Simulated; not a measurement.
# InEr, PBE +U: a self-consistent calculation at fixed positions

Program: an electronic-structure code (development build), plane waves with its own PAW datasets. The cell is a known structure type with other elements put in, then strained and with its atoms displaced. It was generated, and needn't be a real material.

## Input

Lengths are in Å, energies in eV and positions fractional. Keys for the starting density, mixing and convergence are left out.

```yaml
crystal:
  lattice:
    - [3.878974, 0.021207, -0.053689]
    - [0.021207, 3.769322, 0.002067]
    - [-0.053689, 0.002067, 3.681309]
  atoms:
    - { symbol: In, position: [0.599802, 0.466107, 0.574917] }
    - { symbol: Er, position: [0.053803, 0.891797, 0.071359], spin: 3.0 }
kpoints:
  mp_grid: { grid: [5, 5, 5], shift: [0.0, 0.0, 0.0] }
magnetization:
  spin_polarized: true
scf:
  occupations: { method: fermi_dirac }
hamiltonian:
  pseudopotentials: { kind: paw }
  xc: pbe
  hubbard:
    projectors: all-electron-ortho-atomic
    sites: [{ species: Er, l: f, u_eff: 5.34 }]
basis:
  ecutwfc: 420
```

## Result

- Free energy: -17685.0706 eV per cell, -8842.5353 eV per atom (its zero depends on the PAW datasets)
- Energy extrapolated to zero smearing: -17685.0223 eV per cell
- Valence electrons: 35
- k-points at the start of the run: 63
- Spin: collinear
- Total spin moment of the cell: about 2.8 μB

Electrons near each atom are the smooth valence density's integral over a sphere (radii in Å: In 1.40, Er 1.40). The spheres may overlap, only waves up to 11 Å⁻¹ are summed, and the values aren't ionic charges. The spin moments are the program's own, from other spheres that don't overlap.

| Atom | Electrons | Spin moment, μB |
|---|---|---|
| In 1 | 11.55 | 0.00 |
| Er 2 | 19.85 | 2.78 |

Eigenvalues of the Hubbard occupation matrices (spin up; spin down):

- Er 2 4f: 1.00 1.00 1.00 1.00 1.00 1.00 1.00; 0.00 0.00 0.27 1.00 1.00 1.00 1.00

Long-wave Fourier components of the smooth valence density, as its integral over the cell times exp(-iG·r), in electrons:

| h k l | d, Å | Re | Im |
|---|---|---|---|
| 1 0 0 | 3.878 | 8.23 | -0.09 |
| 0 1 0 | 3.769 | 3.88 | 8.41 |
| 0 0 1 | 3.680 | 6.63 | -2.97 |
| 1 1 0 | 2.718 | 18.9 | 1.73 |
| 1 0 -1 | 2.708 | 20.1 | 0.41 |
| 1 -1 0 | 2.688 | 11.5 | -16.4 |
| 0 1 1 | 2.635 | 19.2 | 1.30 |
| 1 0 1 | 2.632 | 12.3 | -15.2 |
| 0 1 -1 | 2.631 | 10.8 | 16.0 |
| 1 1 -1 | 2.206 | 2.66 | 7.76 |
| 1 -1 -1 | 2.192 | 4.55 | -4.17 |
| 1 1 1 | 2.167 | 7.78 | 2.84 |
| 1 -1 1 | 2.150 | -0.17 | -6.01 |
| 2 0 0 | 1.939 | 9.06 | -10.4 |

This state isn't known to be the ground state. An open f shell has many self-consistent states, and a run often ends in a higher one.
